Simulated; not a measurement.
# Y2O2Cl2, a composed functional: a self-consistent calculation at fixed positions

Program: an electronic-structure code (development build), plane waves with its own PAW datasets. The cell matches entry 9009190 of the Crystallography Open Database, at 0.995 times its volume per atom.

## Input

Lengths are in Å, energies in eV and positions fractional. Keys for the starting density, mixing and convergence are left out.

```yaml
crystal:
  lattice:
    - [3.896969, 0.0, 0.0]
    - [0.0, 3.896969, 0.0]
    - [0.0, 0.0, 6.586806]
  atoms:
    - { symbol: "Y", position: [0.0, 0.5, 0.18] }
    - { symbol: "Y", position: [0.5, 0.0, 0.82] }
    - { symbol: O, position: [0.0, 0.0, 0.0] }
    - { symbol: O, position: [0.5, 0.5, 0.0] }
    - { symbol: Cl, position: [0.0, 0.5, 0.64] }
    - { symbol: Cl, position: [0.5, 0.0, 0.36] }
kpoints:
  mp_grid: { grid: [5, 5, 3], shift: [0.0, 0.0, 0.5] }
magnetization:
  spin_polarized: false
scf:
  occupations: { method: fermi_dirac }
  lower_state_search: "off"
hamiltonian:
  pseudopotentials: { kind: paw }
  xc: { exchange: { b88: 0.14, pbe: 0.86 }, correlation: lyp }
basis:
  ecutwfc: 420
```

## Result

- Free energy: -11011.8546 eV per cell, -1835.3091 eV per atom (its zero depends on the PAW datasets)
- Energy extrapolated to zero smearing: -11011.8546 eV per cell
- Valence electrons: 48
- k-points at the start of the run: 12
- Spin: not polarised

Electrons near each atom are the smooth valence density's integral over a sphere (radii in Å: Y 1.40, O 0.95, Cl 1.28). The spheres may overlap, only waves up to 11 Å⁻¹ are summed, and the values aren't ionic charges.

| Atom | Electrons |
|---|---|
| Y 1 | 8.91 |
| Y 2 | 8.91 |
| O 3 | 5.76 |
| O 4 | 5.76 |
| Cl 5 | 6.30 |
| Cl 6 | 6.30 |

Long-wave Fourier components of the smooth valence density, as its integral over the cell times exp(-iG·r), in electrons:

| h k l | d, Å | Re | Im |
|---|---|---|---|
| 0 0 1 | 6.587 | 11.5 | 0.00 |
| 0 1 1 | 3.354 | 0.00 | 4.34 |
| 0 1 -1 | 3.354 | 0.00 | -4.34 |
| 1 0 1 | 3.354 | 0.00 | -4.34 |
| 1 0 -1 | 3.354 | 0.00 | 4.34 |
| 0 0 2 | 3.293 | 0.94 | 0.00 |
| 1 1 0 | 2.756 | -7.08 | 0.00 |
| 1 -1 0 | 2.756 | -7.08 | 0.00 |
| 1 1 1 | 2.542 | 7.94 | 0.00 |
| 1 1 -1 | 2.542 | 7.94 | 0.00 |
| 1 -1 1 | 2.542 | 7.94 | 0.00 |
| 1 -1 -1 | 2.542 | 7.94 | 0.00 |
| 0 1 2 | 2.515 | 0.00 | 11.7 |
| 0 1 -2 | 2.515 | 0.00 | -11.7 |

This state isn't known to be the ground state.
